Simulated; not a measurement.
# Ga4P7In3, r2SCAN: a self-consistent calculation at fixed positions

Program: an electronic-structure code (development build), plane waves with its own PAW datasets. The cell is a stack of two films. It was generated, and needn't be a real material.

## Input

Lengths are in Å, energies in eV and positions fractional. Keys for the starting density, mixing and convergence are left out.

```yaml
crystal:
  lattice:
    - [3.988513, -0.049629, -0.066226]
    - [1.951277, 3.452609, -0.093706]
    - [-0.388511, -0.410451, 23.60344]
  atoms:
    - { symbol: Ga, position: [0.747775, 0.472782, 0.108131] }
    - { symbol: Ga, position: [0.159293, 0.758552, 0.23848] }
    - { symbol: Ga, position: [0.434057, 0.06848, 0.359723] }
    - { symbol: Ga, position: [0.781241, 0.412594, 0.477624] }
    - { symbol: P, position: [0.727103, 0.521513, 0.019189] }
    - { symbol: P, position: [0.092612, 0.796456, 0.142569] }
    - { symbol: P, position: [0.384451, 0.110485, 0.267132] }
    - { symbol: P, position: [0.763549, 0.418224, 0.382327] }
    - { symbol: P, position: [0.26583, 0.55749, 0.602502] }
    - { symbol: P, position: [0.571727, 0.942024, 0.760062] }
    - { symbol: P, position: [0.898933, 0.273714, 0.922203] }
    - { symbol: In, position: [0.918298, 0.301916, 0.565508] }
    - { symbol: In, position: [0.213261, 0.650229, 0.730173] }
    - { symbol: In, position: [0.544663, 0.943846, 0.874873] }
kpoints:
  mp_grid: { grid: [5, 5, 1], shift: [0.0, 0.0, 0.0] }
magnetization:
  spin_polarized: false
scf:
  occupations: { method: fermi_dirac }
  lower_state_search: "off"
hamiltonian:
  pseudopotentials: { kind: paw }
  xc: r2scan
basis:
  ecutwfc: 500
```

## Result

- Free energy: -37307.5591 eV per cell, -2664.8257 eV per atom (its zero depends on the PAW datasets)
- Energy extrapolated to zero smearing: -37307.5012 eV per cell
- Valence electrons: 126
- k-points at the start of the run: 13
- Spin: not polarised

Electrons near each atom are the smooth valence density's integral over a sphere (radii in Å: Ga 1.40, P 1.39, In 1.40). The spheres may overlap, only waves up to 11 Å⁻¹ are summed, and the values aren't ionic charges.

| Atom | Electrons |
|---|---|
| Ga 1 | 12.31 |
| Ga 2 | 12.40 |
| Ga 3 | 12.38 |
| Ga 4 | 12.29 |
| P 5 | 4.34 |
| P 6 | 4.61 |
| P 7 | 4.93 |
| P 8 | 4.72 |
| P 9 | 4.68 |
| P 10 | 4.76 |
| P 11 | 4.47 |
| In 12 | 12.01 |
| In 13 | 11.66 |
| In 14 | 11.49 |

Long-wave Fourier components of the smooth valence density, as its integral over the cell times exp(-iG·r), in electrons:

| h k l | d, Å | Re | Im |
|---|---|---|---|
| 0 0 1 | 23.583 | -9.77 | -8.20 |
| 0 0 2 | 11.791 | -5.00 | 1.84 |
| 0 0 3 | 7.861 | -11.0 | 0.14 |
| 0 0 4 | 5.896 | -3.82 | -5.93 |
| 0 0 5 | 4.716 | -15.1 | 11.1 |
| 0 0 6 | 3.930 | -23.4 | -15.4 |
| 1 0 0 | 3.497 | -1.20 | 7.23 |
| 0 1 0 | 3.475 | -10.3 | -0.03 |
| 1 0 -1 | 3.465 | -6.19 | 2.59 |
| 0 1 -1 | 3.456 | 6.67 | 16.3 |
| 1 0 1 | 3.453 | -5.97 | 1.06 |
| 0 1 1 | 3.420 | 3.35 | 15.1 |
| 1 1 0 | 3.420 | 2.66 | -18.7 |
| 1 1 -1 | 3.407 | 3.46 | 8.38 |

This state isn't known to be the ground state.
